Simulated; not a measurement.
# CaAg, a composed functional: a self-consistent calculation at fixed positions

Program: an electronic-structure code (development build), plane waves with its own PAW datasets. The cell is a known structure type with other elements put in, then strained and with its atoms displaced. It was generated, and needn't be a real material.

## Input

Lengths are in Å, energies in eV and positions fractional. Keys for the starting density, mixing and convergence are left out.

```yaml
crystal:
  lattice:
    - [0.025611, 3.035641, 3.0415]
    - [3.033813, 0.001584, 3.065527]
    - [3.005975, 3.03183, 0.029422]
  atoms:
    - { symbol: Ca, position: [0.04136, 0.006909, 0.015208] }
    - { symbol: Ag, position: [0.574694, 0.521914, 0.436704] }
kpoints:
  mp_grid: { grid: [3, 3, 3], shift: [0, 0, 0] }
magnetization:
  spin_polarized: false
scf:
  occupations: { method: fermi_dirac }
hamiltonian:
  pseudopotentials: { kind: paw }
  xc:
    exchange: pbe
    correlation: pbe
    exx: [{ coeff: 0.2, omega: 0.881 }, { coeff: 0.111 }]
basis:
  ecutwfc: 420
```

## Result

The hybrid ran on the mesh above. Its free energy and density were then corrected to a 5×5×5 mesh, by adding the change that a PBE run showed between the two meshes.

- Free energy: -9410.3706 eV per cell, -4705.1853 eV per atom (its zero depends on the PAW datasets)
- Valence electrons: 29
- k-points at the start of the run: 14
- Spin: not polarised

Electrons near each atom are the smooth valence density's integral over a sphere (radii in Å: Ca 1.40, Ag 1.40). The spheres may overlap, only waves up to 11 Å⁻¹ are summed, and the values aren't ionic charges.

| Atom | Electrons |
|---|---|
| Ca 1 | 8.41 |
| Ag 2 | 18.11 |

Long-wave Fourier components of the smooth valence density, as the integral over the cell of the density times exp(-iG·r), in electrons:

| h k l | d, Å | Re | Im |
|---|---|---|---|
| 1 1 1 | 3.516 | -7.95 | 0.47 |
| 0 1 0 | 3.514 | -7.62 | 1.65 |
| 1 0 0 | 3.477 | -6.40 | 4.70 |
| 0 0 1 | 3.471 | -6.63 | -6.00 |
| 1 1 0 | 3.038 | 15.8 | -8.95 |
| 1 0 1 | 3.033 | 17.9 | -2.84 |
| 0 1 1 | 3.007 | 17.7 | 2.50 |
| 1 2 1 | 2.156 | 12.3 | -4.85 |
| 2 1 1 | 2.148 | 10.3 | -8.20 |
| 0 1 -1 | 2.145 | 11.9 | -4.47 |
| 1 -1 0 | 2.136 | 12.5 | -3.82 |
| 1 1 2 | 2.135 | 12.4 | -0.16 |
| 1 0 -1 | 2.119 | 9.69 | -7.52 |
| 2 2 1 | 1.840 | -2.67 | 3.32 |

This state isn't known to be the ground state.
